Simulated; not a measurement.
# SnRb2I6, a composed functional: a self-consistent calculation at fixed positions

Program: an electronic-structure code (development build), plane waves with its own PAW datasets. The cell is a slab in vacuum. It was generated, and needn't be a real material.

## Input

Lengths are in Å, energies in eV and positions fractional. Keys for the starting density, mixing and convergence are left out.

```yaml
crystal:
  lattice:
    - [8.231614, 0.0, 0.0]
    - [4.108786, -7.319225, 0.0]
    - [0.0, 0.0, 22.07609826]
  atoms:
    - { symbol: Sn, position: [0.287653, 0.271587, 0.61496819] }
    - { symbol: Rb, position: [0.325699, 0.251428, 0.38503181] }
    - { symbol: Rb, position: [0.948157, 0.941816, 0.54920856] }
    - { symbol: I, position: [0.234847, 0.778775, 0.40168907] }
    - { symbol: I, position: [0.792768, 0.29873, 0.39310777] }
    - { symbol: I, position: [0.938753, 0.475749, 0.54096791] }
    - { symbol: I, position: [0.502848, 0.903411, 0.56430645] }
    - { symbol: I, position: [0.479828, 0.379697, 0.56424837] }
    - { symbol: I, position: [0.78909, 0.804008, 0.40627789] }
kpoints:
  mp_grid: { grid: [3, 3, 1], shift: [0.5, 0.0, 0.0] }
magnetization:
  spin_polarized: false
scf:
  occupations: { method: gaussian, width: 0.1121 }
  lower_state_search: "off"
hamiltonian:
  pseudopotentials: { kind: paw }
  xc: { exchange: r2scan, correlation: pbesol }
efield:
  axis: 3
  dipole_correction: true
  amplitude: 0.109
basis:
  ecutwfc: 500
```

## Result

- Free energy: -57849.0735 eV per cell, -6427.6748 eV per atom (its zero depends on the PAW datasets)
- Energy extrapolated to zero smearing: -57849.0354 eV per cell
- Valence electrons: 134
- k-points at the start of the run: 5
- Spin: not polarised

Electrons near each atom are the smooth valence density's integral over a sphere (radii in Å: Sn 1.40, Rb 1.40, I 1.40). The spheres may overlap, only waves up to 11 Å⁻¹ are summed, and the values aren't ionic charges.

| Atom | Electrons |
|---|---|
| Sn 1 | 12.21 |
| Rb 2 | 7.44 |
| Rb 3 | 7.44 |
| I 4 | 14.97 |
| I 5 | 15.00 |
| I 6 | 15.06 |
| I 7 | 15.08 |
| I 8 | 15.24 |
| I 9 | 14.97 |

Long-wave Fourier components of the smooth valence density, as its integral over the cell times exp(-iG·r), in electrons:

| h k l | d, Å | Re | Im |
|---|---|---|---|
| 0 0 1 | 22.076 | -113 | -6.18 |
| 0 0 2 | 11.038 | 61.5 | 5.16 |
| 0 0 3 | 7.359 | -1.30 | 5.74 |
| 0 1 0 | 7.319 | -5.32 | -6.14 |
| 1 0 0 | 7.178 | -6.29 | 2.47 |
| 1 1 0 | 7.172 | -13.1 | 6.77 |
| 0 1 1 | 6.947 | 16.5 | -0.65 |
| 0 1 -1 | 6.947 | -6.18 | 6.98 |
| 1 0 1 | 6.826 | 15.5 | -15.3 |
| 1 0 -1 | 6.826 | -5.89 | 7.44 |
| 1 1 1 | 6.821 | 9.00 | -21.2 |
| 1 1 -1 | 6.821 | 14.2 | 10.8 |
| 0 1 2 | 6.100 | -23.2 | 10.1 |
| 0 1 -2 | 6.100 | 13.6 | -3.20 |

This state isn't known to be the ground state.
